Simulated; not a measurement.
# Rh3LuB, a composed functional: a self-consistent calculation at fixed positions

Program: an electronic-structure code (development build), plane waves with its own PAW datasets. The cell matches entry 1511231 of the Crystallography Open Database, at 1.048 times its volume per atom.

## Input

Lengths are in Å, energies in eV and positions fractional. Keys for the starting density, mixing and convergence are left out.

```yaml
crystal:
  lattice:
    - [4.184757, 0.0, 0.0]
    - [0.0, 4.184757, 0.0]
    - [0.0, 0.0, 4.184757]
  atoms:
    - { symbol: Rh, position: [0.0, 0.5, 0.5] }
    - { symbol: Rh, position: [0.5, 0.0, 0.5] }
    - { symbol: Rh, position: [0.5, 0.5, 0.0] }
    - { symbol: Lu, position: [0.0, 0.0, 0.0] }
    - { symbol: B, position: [0.5, 0.5, 0.5] }
kpoints:
  mp_grid: { grid: [3, 3, 3], shift: [0, 0, 0] }
magnetization:
  spin_polarized: false
scf:
  occupations: { method: fermi_dirac }
hamiltonian:
  pseudopotentials: { kind: paw }
  xc: { preset: r2scan0, exx: 0.244 }
basis:
  ecutwfc: 500
```

## Result

The hybrid ran on the mesh above. Its free energy and density were then corrected to a 4×4×4 mesh, by adding the change that an r2SCAN run showed between the two meshes.

- Free energy: -34141.7638 eV per cell, -6828.3528 eV per atom (its zero depends on the PAW datasets)
- Valence electrons: 79
- k-points at the start of the run: 4
- Spin: not polarised

Electrons near each atom are the smooth valence density's integral over a sphere (radii in Å: Rh 1.40, Lu 1.40, B 1.15). The spheres may overlap, only waves up to 11 Å⁻¹ are summed, and the values aren't ionic charges.

| Atom | Electrons |
|---|---|
| Rh 1 | 16.51 |
| Rh 2 | 16.51 |
| Rh 3 | 16.51 |
| Lu 4 | 22.86 |
| B 5 | 3.40 |

Long-wave Fourier components of the smooth valence density, as its integral over the cell times exp(-iG·r), in electrons:

| h k l | d, Å | Re | Im |
|---|---|---|---|
| 0 0 1 | 4.185 | 4.84 | 0.00 |
| 0 1 0 | 4.185 | 4.84 | 0.00 |
| 1 0 0 | 4.185 | 4.84 | 0.00 |
| 0 1 1 | 2.959 | 7.66 | 0.00 |
| 0 1 -1 | 2.959 | 7.66 | 0.00 |
| 1 0 1 | 2.959 | 7.66 | 0.00 |
| 1 0 -1 | 2.959 | 7.66 | 0.00 |
| 1 1 0 | 2.959 | 7.66 | 0.00 |
| 1 -1 0 | 2.959 | 7.66 | 0.00 |
| 1 1 1 | 2.416 | 39.8 | 0.00 |
| 1 1 -1 | 2.416 | 39.8 | 0.00 |
| 1 -1 1 | 2.416 | 39.8 | 0.00 |
| 1 -1 -1 | 2.416 | 39.8 | 0.00 |
| 0 0 2 | 2.092 | 35.0 | 0.00 |

This state isn't known to be the ground state.
